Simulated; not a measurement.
# PKSe2O2, PBE: a self-consistent calculation at fixed positions

Program: an electronic-structure code (development build), plane waves with its own PAW datasets. The cell is a known structure type with other elements put in, then strained and with its atoms displaced. It was generated, and needn't be a real material.

## Input

Lengths are in Å, energies in eV and positions fractional. Keys for the starting density, mixing and convergence are left out.

```yaml
crystal:
  lattice:
    - [-0.033877, 4.436611, 0.161881]
    - [4.410106, -0.033877, -0.049686]
    - [2.250645, 1.997642, -5.594088]
  atoms:
    - { symbol: P, position: [0.996526, 0.994288, 0.998854] }
    - { symbol: K, position: [0.581729, 0.592098, 0.836642] }
    - { symbol: Se, position: [0.267734, 0.763488, 0.458027] }
    - { symbol: Se, position: [0.756101, 0.284534, 0.46747] }
    - { symbol: O, position: [0.830443, 0.836393, 0.332776] }
    - { symbol: O, position: [0.156231, 0.164146, 0.676967] }
kpoints:
  mp_grid: { grid: [4, 5, 3], shift: [0.0, 0.5, 0.5] }
magnetization:
  spin_polarized: false
scf:
  occupations: { method: fermi_dirac }
  lower_state_search: "off"
hamiltonian:
  pseudopotentials: { kind: paw }
  xc: pbe
basis:
  ecutwfc: 420
```

## Result

- Free energy: -14359.4814 eV per cell, -2393.2469 eV per atom (its zero depends on the PAW datasets)
- Energy extrapolated to zero smearing: -14359.4020 eV per cell
- Valence electrons: 58
- k-points at the start of the run: 31
- Spin: not polarised

Electrons near each atom are the smooth valence density's integral over a sphere (radii in Å: P 1.39, K 1.40, Se 1.40, O 0.95). The spheres may overlap, only waves up to 11 Å⁻¹ are summed, and the values aren't ionic charges.

| Atom | Electrons |
|---|---|
| P 1 | 4.75 |
| K 2 | 7.93 |
| Se 3 | 14.71 |
| Se 4 | 14.72 |
| O 5 | 5.54 |
| O 6 | 5.49 |

Long-wave Fourier components of the smooth valence density, as its integral over the cell times exp(-iG·r), in electrons:

| h k l | d, Å | Re | Im |
|---|---|---|---|
| 0 0 1 | 5.638 | -25.0 | -0.08 |
| 1 0 0 | 4.226 | 1.64 | 3.45 |
| 0 1 1 | 4.136 | 4.74 | -2.50 |
| 0 1 0 | 4.077 | 1.04 | 3.71 |
| 1 0 1 | 4.024 | 2.59 | -2.81 |
| 1 -1 0 | 3.146 | -6.12 | -0.99 |
| 1 1 1 | 3.102 | -6.26 | -0.31 |
| 1 0 -1 | 2.973 | -5.70 | 3.95 |
| 0 1 2 | 2.891 | -9.84 | -5.00 |
| 0 1 -1 | 2.830 | -5.97 | 4.28 |
| 1 -1 -1 | 2.829 | 20.6 | -7.52 |
| 0 0 2 | 2.819 | 12.9 | 13.8 |
| 1 0 2 | 2.768 | -6.52 | -4.24 |
| 1 1 0 | 2.760 | 19.6 | -8.81 |

This state isn't known to be the ground state.
